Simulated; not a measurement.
# I2Sb2Se4Mn2, PBE: a self-consistent calculation at fixed positions

Program: an electronic-structure code (development build), plane waves with its own PAW datasets. The cell is disordered. It was generated, and needn't be a real material.

## Input

Lengths are in Å, energies in eV and positions fractional. Keys for the starting density, mixing and convergence are left out.

```yaml
crystal:
  lattice:
    - [6.861666, -0.552048, 0.800303]
    - [-1.034102, 5.908326, -0.736052]
    - [0.263948, -0.07674, 7.322401]
  atoms:
    - { symbol: I, position: [0.541931, 0.095968, 0.851928] }
    - { symbol: I, position: [0.153999, 0.690626, 0.812198] }
    - { symbol: Sb, position: [0.687994, 0.349842, 0.23] }
    - { symbol: Sb, position: [0.329542, 0.286174, 0.568126] }
    - { symbol: Se, position: [0.886621, 0.329491, 0.569559] }
    - { symbol: Se, position: [0.277971, 0.491855, 0.128891] }
    - { symbol: Se, position: [0.17984, 0.944711, 0.235197] }
    - { symbol: Se, position: [0.974348, 0.103061, 0.969007] }
    - { symbol: Mn, position: [0.677581, 0.638514, 0.87277] }
    - { symbol: Mn, position: [0.683815, 0.822255, 0.47388] }
kpoints:
  mp_grid: { grid: [3, 3, 3], shift: [0.0, 0.0, 0.0] }
magnetization:
  spin_polarized: false
scf:
  occupations: { method: fermi_dirac }
  lower_state_search: "off"
hamiltonian:
  pseudopotentials: { kind: paw }
  xc: pbe
basis:
  ecutwfc: 420
```

## Result

- Free energy: -57657.5589 eV per cell, -5765.7559 eV per atom (its zero depends on the PAW datasets)
- Energy extrapolated to zero smearing: -57657.1641 eV per cell
- Valence electrons: 158
- k-points at the start of the run: 14
- Spin: not polarised

Electrons near each atom are the smooth valence density's integral over a sphere (radii in Å: I 1.40, Sb 1.40, Se 1.40, Mn 1.40). The spheres may overlap, only waves up to 11 Å⁻¹ are summed, and the values aren't ionic charges.

| Atom | Electrons |
|---|---|
| I 1 | 15.00 |
| I 2 | 15.00 |
| Sb 3 | 12.83 |
| Sb 4 | 12.79 |
| Se 5 | 14.73 |
| Se 6 | 14.65 |
| Se 7 | 14.63 |
| Se 8 | 14.70 |
| Mn 9 | 13.76 |
| Mn 10 | 13.69 |

Long-wave Fourier components of the smooth valence density, as its integral over the cell times exp(-iG·r), in electrons:

| h k l | d, Å | Re | Im |
|---|---|---|---|
| 0 0 1 | 7.204 | 13.1 | 9.95 |
| 1 0 0 | 6.640 | 0.44 | 1.30 |
| 0 1 0 | 5.802 | -2.70 | -12.0 |
| 1 0 1 | 5.207 | -6.10 | -12.8 |
| 1 -1 0 | 5.023 | 0.69 | -0.03 |
| 0 1 -1 | 4.765 | 8.04 | 7.81 |
| 1 0 -1 | 4.612 | 13.2 | -9.46 |
| 1 -1 1 | 4.522 | -6.20 | -11.5 |
| 0 1 1 | 4.307 | -1.10 | 6.91 |
| 1 1 0 | 3.918 | 8.96 | -0.92 |
| 1 -1 -1 | 3.809 | 5.91 | 9.02 |
| 0 0 2 | 3.602 | 2.19 | 5.26 |
| 1 1 1 | 3.445 | 16.5 | -12.9 |
| 1 1 -1 | 3.439 | 30.2 | 27.3 |

This state isn't known to be the ground state.
